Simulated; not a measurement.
# Ir2Ba3TeO4, PBE: a self-consistent calculation at fixed positions

Program: an electronic-structure code (development build), plane waves with its own PAW datasets. The cell is a crystal's, with a point defect. It was generated, and needn't be a real material.

## Input

Lengths are in Å, energies in eV and positions fractional. Keys for the starting density, mixing and convergence are left out.

```yaml
crystal:
  lattice:
    - [4.326214, 0.009317, 0.005265]
    - [0.009317, 4.266691, 0.021381]
    - [0.014195, 0.057648, 11.410788]
  atoms:
    - { symbol: Ir, position: [0.548812, 0.475465, 0.165485] }
    - { symbol: Ir, position: [0.50136, 0.48944, 0.827148] }
    - { symbol: Ba, position: [0.966927, 0.008278, 0.004648] }
    - { symbol: Ba, position: [0.006342, 0.940004, 0.332341] }
    - { symbol: Ba, position: [0.005849, 0.954463, 0.670654] }
    - { symbol: Te, position: [0.46884, 0.480461, 0.503146] }
    - { symbol: O, position: [0.44183, 0.999566, 0.193853] }
    - { symbol: O, position: [0.986421, 0.514921, 0.790918] }
    - { symbol: O, position: [0.496882, 0.999172, 0.790213] }
    - { symbol: O, position: [0.481484, 0.426936, 0.016679] }
kpoints:
  mp_grid: { grid: [4, 4, 2], shift: [0.0, 0.5, 0.0] }
magnetization:
  spin_polarized: false
scf:
  occupations: { method: fermi_dirac }
  lower_state_search: "off"
hamiltonian:
  pseudopotentials: { kind: paw }
  xc: pbe
basis:
  ecutwfc: 420
```

## Result

- Free energy: -50970.4383 eV per cell, -5097.0438 eV per atom (its zero depends on the PAW datasets)
- Energy extrapolated to zero smearing: -50970.3453 eV per cell
- Valence electrons: 104
- k-points at the start of the run: 16
- Spin: not polarised

Electrons near each atom are the smooth valence density's integral over a sphere (radii in Å: Ir 1.40, Ba 1.40, Te 1.40, O 0.95). The spheres may overlap, only waves up to 11 Å⁻¹ are summed, and the values aren't ionic charges.

| Atom | Electrons |
|---|---|
| Ir 1 | 16.32 |
| Ir 2 | 15.73 |
| Ba 3 | 7.35 |
| Ba 4 | 7.41 |
| Ba 5 | 7.51 |
| Te 6 | 14.16 |
| O 7 | 5.57 |
| O 8 | 5.61 |
| O 9 | 5.59 |
| O 10 | 5.80 |

Long-wave Fourier components of the smooth valence density, as its integral over the cell times exp(-iG·r), in electrons:

| h k l | d, Å | Re | Im |
|---|---|---|---|
| 0 0 1 | 11.410 | 11.5 | 5.78 |
| 0 0 2 | 5.705 | -10.7 | -0.95 |
| 1 0 0 | 4.326 | -30.2 | 0.26 |
| 0 1 0 | 4.266 | -20.7 | -2.72 |
| 1 0 1 | 4.048 | -5.79 | 8.35 |
| 1 0 -1 | 4.042 | -8.01 | 0.49 |
| 0 1 1 | 4.010 | -4.04 | -8.70 |
| 0 1 -1 | 3.983 | -1.53 | 0.74 |
| 0 0 3 | 3.803 | -27.1 | -8.02 |
| 1 0 2 | 3.451 | 0.94 | 1.91 |
| 1 0 -2 | 3.443 | -2.07 | -6.34 |
| 0 1 2 | 3.433 | -8.74 | -5.88 |
| 0 1 -2 | 3.400 | -4.77 | -2.61 |
| 1 1 0 | 3.044 | 29.6 | 5.28 |

This state isn't known to be the ground state.
